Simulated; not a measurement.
# Ag2Lu2Sb4, a composed functional: a self-consistent calculation at fixed positions

Program: an electronic-structure code (development build), plane waves with its own PAW datasets. The cell is a known structure type with other elements put in, at an estimated volume. It was generated, and needn't be a real material.

## Input

Lengths are in Å, energies in eV and positions fractional. Keys for the starting density, mixing and convergence are left out.

```yaml
crystal:
  lattice:
    - [4.207416, 0.0, 0.0]
    - [0.0, 4.207416, 0.0]
    - [0.0, 0.0, 10.411882]
  atoms:
    - { symbol: Ag, position: [0.75, 0.25, 0.0] }
    - { symbol: Ag, position: [0.25, 0.75, 0.0] }
    - { symbol: Lu, position: [0.25, 0.25, 0.7651] }
    - { symbol: Lu, position: [0.75, 0.75, 0.2349] }
    - { symbol: Sb, position: [0.25, 0.25, 0.322] }
    - { symbol: Sb, position: [0.75, 0.75, 0.678] }
    - { symbol: Sb, position: [0.75, 0.25, 0.5] }
    - { symbol: Sb, position: [0.25, 0.75, 0.5] }
kpoints:
  mp_grid: { grid: [3, 3, 1], shift: [0, 0, 0] }
magnetization:
  spin_polarized: false
scf:
  occupations: { method: fermi_dirac }
hamiltonian:
  pseudopotentials: { kind: paw }
  xc: { preset: r2scan0, exx: 0.187 }
basis:
  ecutwfc: 500
```

## Result

The hybrid ran on the mesh above. Its free energy and density were then corrected to a 4×4×2 mesh, by adding the change that an r2SCAN run showed between the two meshes.

- Free energy: -70680.0739 eV per cell, -8835.0092 eV per atom (its zero depends on the PAW datasets)
- Valence electrons: 148
- k-points at the start of the run: 3
- Spin: not polarised

Electrons near each atom are the smooth valence density's integral over a sphere (radii in Å: Ag 1.40, Lu 1.40, Sb 1.40). The spheres may overlap, only waves up to 11 Å⁻¹ are summed, and the values aren't ionic charges.

| Atom | Electrons |
|---|---|
| Ag 1 | 17.99 |
| Ag 2 | 17.99 |
| Lu 3 | 22.76 |
| Lu 4 | 22.76 |
| Sb 5 | 13.40 |
| Sb 6 | 13.40 |
| Sb 7 | 13.39 |
| Sb 8 | 13.39 |

Long-wave Fourier components of the smooth valence density, as its integral over the cell times exp(-iG·r), in electrons:

| h k l | d, Å | Re | Im |
|---|---|---|---|
| 0 0 1 | 10.412 | 0.35 | 0.00 |
| 0 0 2 | 5.206 | -0.05 | 0.00 |
| 0 1 1 | 3.901 | 19.5 | 0.00 |
| 0 1 -1 | 3.901 | -19.5 | 0.00 |
| 1 0 1 | 3.901 | 19.5 | 0.00 |
| 1 0 -1 | 3.901 | -19.5 | 0.00 |
| 0 0 3 | 3.471 | 17.1 | 0.00 |
| 0 1 2 | 3.272 | 21.6 | 0.00 |
| 0 1 -2 | 3.272 | -21.6 | 0.00 |
| 1 0 2 | 3.272 | 21.6 | 0.00 |
| 1 0 -2 | 3.272 | -21.6 | 0.00 |
| 1 1 0 | 2.975 | -8.94 | 0.00 |
| 1 -1 0 | 2.975 | 8.94 | 0.00 |
| 1 1 1 | 2.861 | 11.6 | 0.00 |

This state isn't known to be the ground state.
